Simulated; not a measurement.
# Ag2Cl2, LDA: a self-consistent calculation at fixed positions

Program: an electronic-structure code (development build), plane waves with its own PAW datasets. The cell is a slab in vacuum. It was generated, and needn't be a real material.

## Input

Lengths are in Å, energies in eV and positions fractional. Keys for the starting density, mixing and convergence are left out.

```yaml
crystal:
  lattice:
    - [3.934245, 0.0, 0.0]
    - [1.972878, 3.384677, 0.0]
    - [0.0, 0.0, 17.828177]
  atoms:
    - { symbol: Ag, position: [0.710749, 0.728626, 0.137953] }
    - { symbol: Ag, position: [0.356763, 0.466262, 0.312193] }
    - { symbol: Cl, position: [0.433294, 0.397694, 0.044066] }
    - { symbol: Cl, position: [0.075028, 0.038134, 0.221605] }
kpoints:
  mp_grid: { grid: [5, 5, 1], shift: [0.5, 0.0, 0.0] }
magnetization:
  spin_polarized: false
scf:
  occupations: { method: gaussian, width: 0.0109 }
  lower_state_search: "off"
hamiltonian:
  pseudopotentials: { kind: paw }
  xc: lda
basis:
  ecutwfc: 420
```

## Result

- Free energy: -17003.6111 eV per cell, -4250.9028 eV per atom (its zero depends on the PAW datasets)
- Energy extrapolated to zero smearing: -17003.6111 eV per cell
- Valence electrons: 52
- k-points at the start of the run: 13
- Spin: not polarised

Electrons near each atom are the smooth valence density's integral over a sphere (radii in Å: Ag 1.40, Cl 1.28). The spheres may overlap, only waves up to 11 Å⁻¹ are summed, and the values aren't ionic charges.

| Atom | Electrons |
|---|---|
| Ag 1 | 17.84 |
| Ag 2 | 17.81 |
| Cl 3 | 6.03 |
| Cl 4 | 6.15 |

Long-wave Fourier components of the smooth valence density, as its integral over the cell times exp(-iG·r), in electrons:

| h k l | d, Å | Re | Im |
|---|---|---|---|
| 0 0 1 | 17.828 | 12.9 | -40.2 |
| 0 0 2 | 8.914 | -16.2 | -10.8 |
| 0 0 3 | 5.943 | 2.12 | -1.40 |
| 0 0 4 | 4.457 | -8.39 | -11.9 |
| 0 0 5 | 3.566 | -14.2 | 11.4 |
| 1 1 0 | 3.404 | -1.57 | 8.10 |
| 1 0 0 | 3.399 | -11.9 | -0.93 |
| 0 1 0 | 3.385 | -14.5 | 7.29 |
| 1 1 1 | 3.344 | -2.20 | -4.44 |
| 1 1 -1 | 3.344 | -13.8 | -5.51 |
| 1 0 1 | 3.339 | -3.82 | 18.5 |
| 1 0 -1 | 3.339 | 0.22 | 2.82 |
| 0 1 1 | 3.325 | 7.50 | 18.0 |
| 0 1 -1 | 3.325 | -4.53 | -3.43 |

This state isn't known to be the ground state.
